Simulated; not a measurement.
# Hg2Cs2La2Se6, a composed functional: a self-consistent calculation at fixed positions

Program: an electronic-structure code (development build), plane waves with its own PAW datasets. The cell is a known structure type with other elements put in, then strained and with its atoms displaced. It was generated, and needn't be a real material.

## Input

Lengths are in Å, energies in eV and positions fractional. Keys for the starting density, mixing and convergence are left out.

```yaml
crystal:
  lattice:
    - [4.319924, 0.055199, 0.054266]
    - [2.056436, -7.907207, 0.077198]
    - [-0.141327, 0.06952, -11.09046]
  atoms:
    - { symbol: Hg, position: [0.474934, 0.086277, 0.756298] }
    - { symbol: Hg, position: [0.516476, 0.893417, 0.257147] }
    - { symbol: Cs, position: [0.727018, 0.487439, 0.753639] }
    - { symbol: Cs, position: [0.237631, 0.506593, 0.252585] }
    - { symbol: La, position: [0.992649, 0.005594, 0.995043] }
    - { symbol: La, position: [0.96599, 0.000671, 0.50243] }
    - { symbol: Se, position: [0.383306, 0.252024, 0.959234] }
    - { symbol: Se, position: [0.597407, 0.760259, 0.469827] }
    - { symbol: Se, position: [0.599605, 0.761828, 0.027475] }
    - { symbol: Se, position: [0.379758, 0.237995, 0.536172] }
    - { symbol: Se, position: [0.0562, 0.894449, 0.745324] }
    - { symbol: Se, position: [0.920033, 0.110232, 0.2587] }
kpoints:
  mp_grid: { grid: [4, 3, 2], shift: [0.5, 0.0, 0.0] }
magnetization:
  spin_polarized: false
scf:
  occupations: { method: fermi_dirac }
  lower_state_search: "off"
hamiltonian:
  pseudopotentials: { kind: paw }
  xc: { exchange: r2scan, correlation: pbe }
basis:
  ecutwfc: 500
```

## Result

- Free energy: -84434.5583 eV per cell, -7036.2132 eV per atom (its zero depends on the PAW datasets)
- Energy extrapolated to zero smearing: -84434.5583 eV per cell
- Valence electrons: 176
- k-points at the start of the run: 12
- Spin: not polarised

Electrons near each atom are the smooth valence density's integral over a sphere (radii in Å: Hg 1.40, Cs 1.40, La 1.40, Se 1.40). The spheres may overlap, only waves up to 11 Å⁻¹ are summed, and the values aren't ionic charges.

| Atom | Electrons |
|---|---|
| Hg 1 | 18.67 |
| Hg 2 | 18.58 |
| Cs 3 | 6.70 |
| Cs 4 | 6.70 |
| La 5 | 8.19 |
| La 6 | 8.26 |
| Se 7 | 15.15 |
| Se 8 | 15.17 |
| Se 9 | 15.10 |
| Se 10 | 15.14 |
| Se 11 | 15.23 |
| Se 12 | 15.15 |

Long-wave Fourier components of the smooth valence density, as its integral over the cell times exp(-iG·r), in electrons:

| h k l | d, Å | Re | Im |
|---|---|---|---|
| 0 0 1 | 11.087 | -1.44 | 2.32 |
| 0 1 0 | 7.932 | 60.4 | 0.89 |
| 0 1 -1 | 6.492 | -17.2 | -2.54 |
| 0 1 1 | 6.412 | 12.8 | 1.02 |
| 0 0 2 | 5.544 | -7.30 | 5.52 |
| 0 1 -2 | 4.572 | -22.0 | -2.08 |
| 0 1 2 | 4.516 | -19.1 | 1.84 |
| 1 0 0 | 4.194 | -35.5 | -0.02 |
| 1 1 0 | 4.139 | -23.7 | -1.03 |
| 0 2 0 | 3.966 | -13.9 | 2.97 |
| 1 0 -1 | 3.951 | -12.9 | -0.14 |
| 1 1 -1 | 3.913 | 18.7 | 1.81 |
| 1 0 1 | 3.895 | 11.2 | -1.30 |
| 1 1 1 | 3.843 | -18.9 | -1.17 |

This state isn't known to be the ground state.
